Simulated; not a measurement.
# Te2Ge2Hf2, r2SCAN: a self-consistent calculation at fixed positions

Program: an electronic-structure code (development build), plane waves with its own PAW datasets. The cell is a known structure type with other elements put in, then strained and with its atoms displaced. It was generated, and needn't be a real material.

## Input

Lengths are in Å, energies in eV and positions fractional. Keys for the starting density, mixing and convergence are left out.

```yaml
crystal:
  lattice:
    - [3.766834, 0.00121, 0.000478]
    - [0.00121, 3.771959, 0.001174]
    - [0.001062, 0.002608, 8.380914]
  atoms:
    - { symbol: Te, position: [0.014363, 0.525887, 0.62172] }
    - { symbol: Te, position: [0.471332, 0.984322, 0.381167] }
    - { symbol: Ge, position: [0.967627, 0.050148, 0.0014] }
    - { symbol: Ge, position: [0.480805, 0.500492, 0.000952] }
    - { symbol: Hf, position: [0.995852, 0.493196, 0.272634] }
    - { symbol: Hf, position: [0.511599, 0.997301, 0.729133] }
kpoints:
  mp_grid: { grid: [5, 5, 2], shift: [0.0, 0.5, 0.5] }
magnetization:
  spin_polarized: false
scf:
  occupations: { method: gaussian, width: 0.0851 }
  lower_state_search: "off"
hamiltonian:
  pseudopotentials: { kind: paw }
  xc: r2scan
basis:
  ecutwfc: 500
```

## Result

- Free energy: -54064.7239 eV per cell, -9010.7873 eV per atom (its zero depends on the PAW datasets)
- Energy extrapolated to zero smearing: -54064.7224 eV per cell
- Valence electrons: 112
- k-points at the start of the run: 25
- Spin: not polarised

Electrons near each atom are the smooth valence density's integral over a sphere (radii in Å: Te 1.40, Ge 1.40, Hf 1.40). The spheres may overlap, only waves up to 11 Å⁻¹ are summed, and the values aren't ionic charges.

| Atom | Electrons |
|---|---|
| Te 1 | 14.50 |
| Te 2 | 14.50 |
| Ge 3 | 13.12 |
| Ge 4 | 13.12 |
| Hf 5 | 24.07 |
| Hf 6 | 24.07 |

Long-wave Fourier components of the smooth valence density, as its integral over the cell times exp(-iG·r), in electrons:

| h k l | d, Å | Re | Im |
|---|---|---|---|
| 0 0 1 | 8.381 | -1.65 | 0.04 |
| 0 0 2 | 4.191 | -15.8 | 0.08 |
| 0 1 0 | 3.772 | -0.42 | -0.93 |
| 1 0 0 | 3.767 | 0.04 | -0.17 |
| 0 1 1 | 3.440 | -2.14 | 18.0 |
| 0 1 -1 | 3.439 | 1.14 | -28.2 |
| 1 0 1 | 3.436 | -1.82 | -20.4 |
| 1 0 -1 | 3.435 | 1.19 | 25.8 |
| 0 1 2 | 2.804 | 0.53 | 6.21 |
| 0 1 -2 | 2.803 | -1.03 | -10.9 |
| 1 0 2 | 2.802 | 0.61 | -9.59 |
| 1 0 -2 | 2.801 | -1.37 | 7.64 |
| 0 0 3 | 2.794 | 42.9 | -0.94 |
| 1 1 0 | 2.666 | -30.2 | -0.36 |

This state isn't known to be the ground state.
